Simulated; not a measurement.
# SrGa3HSi3Li2, BLYP: a self-consistent calculation at fixed positions

Program: an electronic-structure code (development build), plane waves with its own PAW datasets. The cell is a stack of two films. It was generated, and needn't be a real material.

## Input

Lengths are in Å, energies in eV and positions fractional. Keys for the starting density, mixing and convergence are left out.

```yaml
crystal:
  lattice:
    - [4.110004, 0.018496, 0.008237]
    - [-0.020269, -4.493618, 0.036314]
    - [0.019599, -0.078845, 9.717046]
  atoms:
    - { symbol: Sr, position: [0.483687, 0.213027, 0.061255] }
    - { symbol: Ga, position: [0.458576, 0.770254, 0.310027] }
    - { symbol: H, position: [0.503229, 0.11637, 0.312366] }
    - { symbol: Si, position: [0.977336, 0.666822, 0.188586] }
    - { symbol: Si, position: [0.495399, 0.849139, 0.620739] }
    - { symbol: Si, position: [0.016394, 0.330117, 0.908493] }
    - { symbol: Li, position: [0.977358, 0.346363, 0.623038] }
    - { symbol: Li, position: [0.488477, 0.849701, 0.911924] }
    - { symbol: Ga, position: [0.509213, 0.356136, 0.473829] }
    - { symbol: Ga, position: [0.989376, 0.854296, 0.760116] }
kpoints:
  mp_grid: { grid: [5, 4, 2], shift: [0.5, 0.0, 0.5] }
magnetization:
  spin_polarized: false
scf:
  occupations: { method: fermi_dirac }
  lower_state_search: "off"
hamiltonian:
  pseudopotentials: { kind: paw }
  xc: blyp
basis:
  ecutwfc: 420
```

## Result

- Free energy: -17275.3146 eV per cell, -1727.5315 eV per atom (its zero depends on the PAW datasets)
- Energy extrapolated to zero smearing: -17275.2400 eV per cell
- Valence electrons: 68
- k-points at the start of the run: 20
- Spin: not polarised

Electrons near each atom are the smooth valence density's integral over a sphere (radii in Å: Sr 1.40, Ga 1.40, H 0.66, Si 1.40, Li 1.40). The spheres may overlap, only waves up to 11 Å⁻¹ are summed, and the values aren't ionic charges.

| Atom | Electrons |
|---|---|
| Sr 1 | 8.38 |
| Ga 2 | 12.42 |
| H 3 | 0.72 |
| Si 4 | 3.23 |
| Si 5 | 3.24 |
| Si 6 | 3.38 |
| Li 7 | 2.83 |
| Li 8 | 2.99 |
| Ga 9 | 12.08 |
| Ga 10 | 12.26 |

Long-wave Fourier components of the smooth valence density, as its integral over the cell times exp(-iG·r), in electrons:

| h k l | d, Å | Re | Im |
|---|---|---|---|
| 0 0 1 | 9.716 | -5.84 | -0.99 |
| 0 0 2 | 4.858 | -3.68 | 6.08 |
| 0 1 0 | 4.493 | 2.50 | 5.39 |
| 1 0 0 | 4.110 | -15.0 | -1.84 |
| 0 1 1 | 4.104 | 6.33 | 6.06 |
| 0 1 -1 | 4.053 | 8.20 | -6.12 |
| 1 0 1 | 3.791 | 6.55 | 21.7 |
| 1 0 -1 | 3.780 | 12.5 | -22.7 |
| 0 1 2 | 3.325 | -19.2 | -25.4 |
| 0 1 -2 | 3.272 | -3.04 | -25.7 |
| 0 0 3 | 3.239 | 1.66 | -7.84 |
| 1 0 2 | 3.144 | -13.9 | -6.11 |
| 1 0 -2 | 3.131 | -17.2 | 8.22 |
| 1 -1 0 | 3.046 | 2.73 | -7.38 |

This state isn't known to be the ground state.
